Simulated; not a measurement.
# Re2O6, PBE +U: a self-consistent calculation at fixed positions

Program: an electronic-structure code (development build), plane waves with its own PAW datasets. The cell is strained, with displaced atoms. It was generated, and needn't be a real material.

## Input

Lengths are in Å, energies in eV and positions fractional. Keys for the starting density, mixing and convergence are left out.

```yaml
crystal:
  lattice:
    - [3.661651, -0.037016, -3.81842]
    - [-0.010583, 3.631343, 0.026432]
    - [3.609101, 0.015849, 3.76587]
  atoms:
    - { symbol: Re, position: [0.998876, 0.006948, 0.014807], spin: 2.0 }
    - { symbol: Re, position: [0.525351, 0.969174, 0.498121], spin: 2.0 }
    - { symbol: O, position: [0.234236, 0.00627, 0.269843] }
    - { symbol: O, position: [0.743638, 0.008579, 0.739234] }
    - { symbol: O, position: [0.991697, 0.492306, 0.997312] }
    - { symbol: O, position: [0.491197, 0.483489, 0.504741] }
    - { symbol: O, position: [0.262233, 0.977703, 0.768188] }
    - { symbol: O, position: [0.745281, 0.985244, 0.267451] }
kpoints:
  mp_grid: { grid: [4, 5, 4], shift: [0.0, 0.5, 0.0] }
magnetization:
  spin_polarized: true
scf:
  occupations: { method: fermi_dirac }
hamiltonian:
  pseudopotentials: { kind: paw }
  xc: pbe
  hubbard:
    sites: [{ species: Re, l: d, u_eff: 1.94 }]
    projectors: all-electron-ortho-atomic
basis:
  ecutwfc: 420
```

## Result

- Free energy: -25132.7123 eV per cell, -3141.5890 eV per atom (its zero depends on the PAW datasets)
- Energy extrapolated to zero smearing: -25132.6916 eV per cell
- Valence electrons: 66
- k-points at the start of the run: 42
- Spin: collinear, with every site's spin moment under 0.01 μB

Electrons near each atom are the smooth valence density's integral over a sphere (radii in Å: Re 1.40, O 0.95). The spheres may overlap, only waves up to 11 Å⁻¹ are summed, and the values aren't ionic charges.

| Atom | Electrons |
|---|---|
| Re 1 | 15.25 |
| Re 2 | 15.97 |
| O 3 | 5.88 |
| O 4 | 6.00 |
| O 5 | 5.92 |
| O 6 | 5.93 |
| O 7 | 5.71 |
| O 8 | 5.95 |

Long-wave Fourier components of the smooth valence density, as the integral over the cell of the density times exp(-iG·r), in electrons:

| h k l | d, Å | Re | Im |
|---|---|---|---|
| 1 0 0 | 5.285 | -0.09 | 1.84 |
| 0 0 1 | 5.211 | -1.04 | -0.88 |
| 1 0 -1 | 3.792 | 29.1 | -0.02 |
| 1 0 1 | 3.635 | 28.5 | -3.50 |
| 0 1 0 | 3.631 | 28.5 | 1.35 |
| 1 -1 0 | 3.013 | 0.03 | 3.07 |
| 0 1 1 | 2.987 | -0.86 | -2.62 |
| 1 1 0 | 2.973 | 0.06 | -0.35 |
| 0 1 -1 | 2.971 | -0.57 | -0.55 |
| 2 0 0 | 2.643 | 5.46 | -2.03 |
| 1 -1 -1 | 2.641 | 5.06 | -0.01 |
| 0 0 2 | 2.606 | 5.81 | 1.01 |
| 1 1 -1 | 2.604 | 5.73 | -1.81 |
| 1 -1 1 | 2.576 | 4.80 | -5.00 |

This state isn't known to be the ground state.
